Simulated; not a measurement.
# Ho2P2PbMnRh2, PBE +U: a self-consistent calculation at fixed positions

Program: an electronic-structure code (development build), plane waves with its own PAW datasets. The cell is a stack of two films. It was generated, and needn't be a real material.

## Input

Lengths are in Å, energies in eV and positions fractional. Keys for the starting density, mixing and convergence are left out.

```yaml
crystal:
  lattice:
    - [4.22112, 0.004012, 0.014244]
    - [2.114035, 3.629476, 0.013499]
    - [0.035301, 0.018249, 10.447833]
  atoms:
    - { symbol: Ho, position: [0.168521, 0.257254, 0.070943], spin: 4.0 }
    - { symbol: Ho, position: [0.526524, 0.573642, 0.349304], spin: -4.0 }
    - { symbol: P, position: [0.845081, 0.941915, 0.209196] }
    - { symbol: P, position: [0.18164, 0.259878, 0.484922] }
    - { symbol: Pb, position: [0.701731, 0.419626, 0.799759] }
    - { symbol: Mn, position: [0.026549, 0.751693, 0.596279], spin: 4.5 }
    - { symbol: Rh, position: [0.364657, 0.085676, 0.701851], spin: -1.0 }
    - { symbol: Rh, position: [0.030177, 0.768929, 0.895726], spin: 1.0 }
kpoints:
  mp_grid: { grid: [5, 5, 2], shift: [0.0, 0.5, 0.5] }
magnetization:
  spin_polarized: true
scf:
  occupations: { method: fermi_dirac, width: 0.0197 }
hamiltonian:
  pseudopotentials: { kind: paw }
  xc: pbe
  hubbard:
    projectors: all-electron-ortho-atomic
    sites: [{ species: Mn, l: d, u_eff: 4.82 }]
basis:
  ecutwfc: 420
```

## Result

- Free energy: -52763.1170 eV per cell, -6595.3896 eV per atom (its zero depends on the PAW datasets)
- Energy extrapolated to zero smearing: -52763.1107 eV per cell
- Valence electrons: 115
- k-points at the start of the run: 25
- Spin: collinear
- Total spin moment of the cell: about 4.6 μB

Electrons near each atom are the smooth valence density's integral over a sphere (radii in Å: Ho 1.40, P 1.39, Pb 1.40, Mn 1.40, Rh 1.40). The spheres may overlap, only waves up to 11 Å⁻¹ are summed, and the values aren't ionic charges. The spin moments are the program's own, from other spheres that don't overlap.

| Atom | Electrons | Spin moment, μB |
|---|---|---|
| Ho 1 | 18.93 | 3.62 |
| Ho 2 | 18.92 | -3.63 |
| P 3 | 4.61 | -0.02 |
| P 4 | 4.89 | -0.05 |
| Pb 5 | 12.41 | -0.01 |
| Mn 6 | 14.28 | 3.94 |
| Rh 7 | 16.54 | 0.05 |
| Rh 8 | 16.39 | 0.06 |

Eigenvalues of the Hubbard occupation matrices (spin up; spin down):

- Mn 6 3d: 0.96 0.98 0.98 0.99 0.99; 0.04 0.06 0.08 0.10 0.15

Long-wave Fourier components of the smooth valence density, as its integral over the cell times exp(-iG·r), in electrons:

| h k l | d, Å | Re | Im |
|---|---|---|---|
| 0 0 1 | 10.448 | 3.19 | 16.4 |
| 0 0 2 | 5.224 | -6.73 | 2.03 |
| 1 1 0 | 3.651 | -2.65 | -1.04 |
| 1 0 0 | 3.646 | 7.64 | -15.9 |
| 0 1 0 | 3.627 | -7.61 | 3.00 |
| 0 0 3 | 3.482 | 14.2 | -8.27 |
| 1 1 1 | 3.455 | -21.6 | -6.12 |
| 1 0 1 | 3.446 | 17.6 | 5.25 |
| 1 1 -1 | 3.439 | 1.87 | 5.81 |
| 1 0 -1 | 3.438 | 14.8 | -16.2 |
| 0 1 1 | 3.430 | -0.69 | -1.30 |
| 0 1 -1 | 3.423 | 7.73 | -26.0 |
| 1 1 2 | 3.003 | -3.05 | 39.3 |
| 1 0 2 | 2.995 | 3.61 | -26.0 |

This state isn't known to be the ground state. An open f shell has many self-consistent states, and a run often ends in a higher one.
